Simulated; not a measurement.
# Fe2Li2P2Sb4Pd4, r2SCAN +U: a self-consistent calculation at fixed positions

Program: an electronic-structure code (development build), plane waves with its own PAW datasets. The cell is a stack of two films. It was generated, and needn't be a real material.

## Input

Lengths are in Å, energies in eV and positions fractional. Keys for the starting density, mixing and convergence are left out.

```yaml
crystal:
  lattice:
    - [4.064397, 0.071543, -0.017544]
    - [-0.066184, -3.547633, 0.049252]
    - [-0.069685, -0.211468, 15.301916]
  atoms:
    - { symbol: Fe, position: [0.388573, 0.222178, 0.173927] }
    - { symbol: Fe, position: [0.890552, 0.701972, 0.165254] }
    - { symbol: Li, position: [0.378197, 0.749727, 0.099525] }
    - { symbol: Li, position: [0.90989, 0.259576, 0.26011] }
    - { symbol: P, position: [0.402476, 0.780541, 0.253543] }
    - { symbol: P, position: [0.915439, 0.2448, 0.088428] }
    - { symbol: Sb, position: [0.602127, 0.326386, 0.448564] }
    - { symbol: Sb, position: [0.687844, 0.349372, 0.736566] }
    - { symbol: Pd, position: [0.607819, 0.918922, 0.596608] }
    - { symbol: Pd, position: [0.612456, 0.827813, 0.890968] }
    - { symbol: Pd, position: [0.160483, 0.821181, 0.437273] }
    - { symbol: Pd, position: [0.062834, 0.88494, 0.749856] }
    - { symbol: Sb, position: [0.100575, 0.382119, 0.600009] }
    - { symbol: Sb, position: [0.167947, 0.387939, 0.90144] }
kpoints:
  mp_grid: { grid: [5, 5, 2], shift: [0.0, 0.5, 0.5] }
magnetization:
  spin_polarized: false
scf:
  occupations: { method: gaussian, width: 0.0146 }
  lower_state_search: "off"
hamiltonian:
  pseudopotentials: { kind: paw }
  xc: r2scan
  hubbard:
    projectors: all-electron-ortho-atomic
    sites:
      - { species: Fe, l: d, u_eff: 4.63 }
      - { species: Pd, l: d, u_eff: 0.62 }
basis:
  ecutwfc: 500
```

## Result

- Free energy: -64827.9628 eV per cell, -4630.5688 eV per atom (its zero depends on the PAW datasets)
- Energy extrapolated to zero smearing: -64827.9622 eV per cell
- Valence electrons: 180
- k-points at the start of the run: 25
- Spin: not polarised

Electrons near each atom are the smooth valence density's integral over a sphere (radii in Å: Fe 1.40, Li 1.40, P 1.39, Sb 1.40, Pd 1.40). The spheres may overlap, only waves up to 11 Å⁻¹ are summed, and the values aren't ionic charges.

| Atom | Electrons |
|---|---|
| Fe 1 | 16.67 |
| Fe 2 | 16.56 |
| Li 3 | 3.92 |
| Li 4 | 3.36 |
| P 5 | 5.10 |
| P 6 | 5.04 |
| Sb 7 | 13.27 |
| Sb 8 | 13.63 |
| Pd 9 | 17.68 |
| Pd 10 | 17.54 |
| Pd 11 | 17.47 |
| Pd 12 | 17.81 |
| Sb 13 | 13.40 |
| Sb 14 | 13.25 |

Eigenvalues of the Hubbard occupation matrices (for one spin):

- Fe 1 3d: 0.46 0.76 0.78 0.82 0.85
- Fe 2 3d: 0.47 0.65 0.82 0.85 0.87
- Pd 9 4d: 0.90 0.92 0.92 0.98 0.98
- Pd 10 4d: 0.87 0.94 0.96 0.97 0.98
- Pd 11 4d: 0.87 0.93 0.96 0.98 0.98
- Pd 12 4d: 0.90 0.93 0.94 0.97 0.97

Long-wave Fourier components of the smooth valence density, as its integral over the cell times exp(-iG·r), in electrons:

| h k l | d, Å | Re | Im |
|---|---|---|---|
| 0 0 1 | 15.297 | -10.7 | 19.5 |
| 0 0 2 | 7.649 | -9.96 | -13.1 |
| 0 0 3 | 5.099 | -41.2 | 1.94 |
| 1 0 0 | 4.062 | 0.55 | 0.62 |
| 1 0 -1 | 3.934 | 10.4 | -2.58 |
| 1 0 1 | 3.918 | -8.65 | 5.80 |
| 0 0 4 | 3.824 | -23.2 | 43.2 |
| 1 0 -2 | 3.600 | -17.6 | -2.50 |
| 1 0 2 | 3.576 | -1.88 | -9.67 |
| 0 1 0 | 3.545 | 6.42 | 7.79 |
| 0 1 1 | 3.474 | -8.51 | 8.05 |
| 0 1 -1 | 3.433 | -3.51 | -3.51 |
| 0 1 2 | 3.251 | -11.8 | 0.65 |
| 1 0 -3 | 3.190 | 5.85 | 17.9 |

This state isn't known to be the ground state.
